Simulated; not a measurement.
# S4Al2Cd, PBE: a self-consistent calculation at fixed positions

Program: an electronic-structure code (development build), plane waves with its own PAW datasets. The cell is a known structure type with other elements put in, at an estimated volume. It was generated, and needn't be a real material.

## Input

Lengths are in Å, energies in eV and positions fractional. Keys for the starting density, mixing and convergence are left out.

```yaml
crystal:
  lattice:
    - [0.0, 5.527933, 0.0]
    - [5.527933, 0.0, 0.0]
    - [2.763967, 2.763967, -5.136447]
  atoms:
    - { symbol: S, position: [0.405, 0.405, 0.73] }
    - { symbol: S, position: [0.595, 0.135, 0.27] }
    - { symbol: S, position: [0.865, 0.865, 0.73] }
    - { symbol: S, position: [0.135, 0.595, 0.27] }
    - { symbol: Al, position: [0.75, 0.25, 0.5] }
    - { symbol: Al, position: [0.5, 0.5, 0.0] }
    - { symbol: Cd, position: [0.0, 0.0, 0.0] }
kpoints:
  mp_grid: { grid: [4, 4, 4], shift: [0.0, 0.0, 0.0] }
magnetization:
  spin_polarized: false
scf:
  occupations: { method: methfessel_paxton, width: 0.0236 }
  lower_state_search: "off"
hamiltonian:
  pseudopotentials: { kind: paw }
  xc: pbe
basis:
  ecutwfc: 420
```

## Result

- Free energy: -12944.5293 eV per cell, -1849.2185 eV per atom (its zero depends on the PAW datasets)
- Energy extrapolated to zero smearing: -12944.5293 eV per cell
- Valence electrons: 50
- k-points at the start of the run: 14
- Spin: not polarised

Electrons near each atom are the smooth valence density's integral over a sphere (radii in Å: S 1.32, Al 1.40, Cd 1.40). The spheres may overlap, only waves up to 11 Å⁻¹ are summed, and the values aren't ionic charges.

| Atom | Electrons |
|---|---|
| S 1 | 5.44 |
| S 2 | 5.44 |
| S 3 | 5.44 |
| S 4 | 5.44 |
| Al 5 | 2.40 |
| Al 6 | 2.45 |
| Cd 7 | 18.78 |

Long-wave Fourier components of the smooth valence density, as its integral over the cell times exp(-iG·r), in electrons:

| h k l | d, Å | Re | Im |
|---|---|---|---|
| 0 0 1 | 5.136 | 14.8 | 0.00 |
| 0 1 0 | 4.868 | 13.8 | -1.44 |
| 0 1 1 | 4.868 | 13.8 | 1.44 |
| 1 0 0 | 4.868 | 13.8 | 1.44 |
| 1 0 1 | 4.868 | 13.8 | -1.44 |
| 1 -1 0 | 3.909 | 15.6 | 0.00 |
| 1 1 1 | 3.909 | 15.6 | 0.00 |
| 1 1 2 | 3.111 | 14.8 | -11.1 |
| 1 -1 1 | 3.111 | 14.8 | 11.1 |
| 1 -1 -1 | 3.111 | 14.8 | -11.1 |
| 1 1 0 | 3.111 | 14.8 | 11.1 |
| 0 1 2 | 2.911 | 13.9 | -0.25 |
| 0 1 -1 | 2.911 | 13.9 | 0.25 |
| 1 0 2 | 2.911 | 13.9 | 0.25 |

This state isn't known to be the ground state.
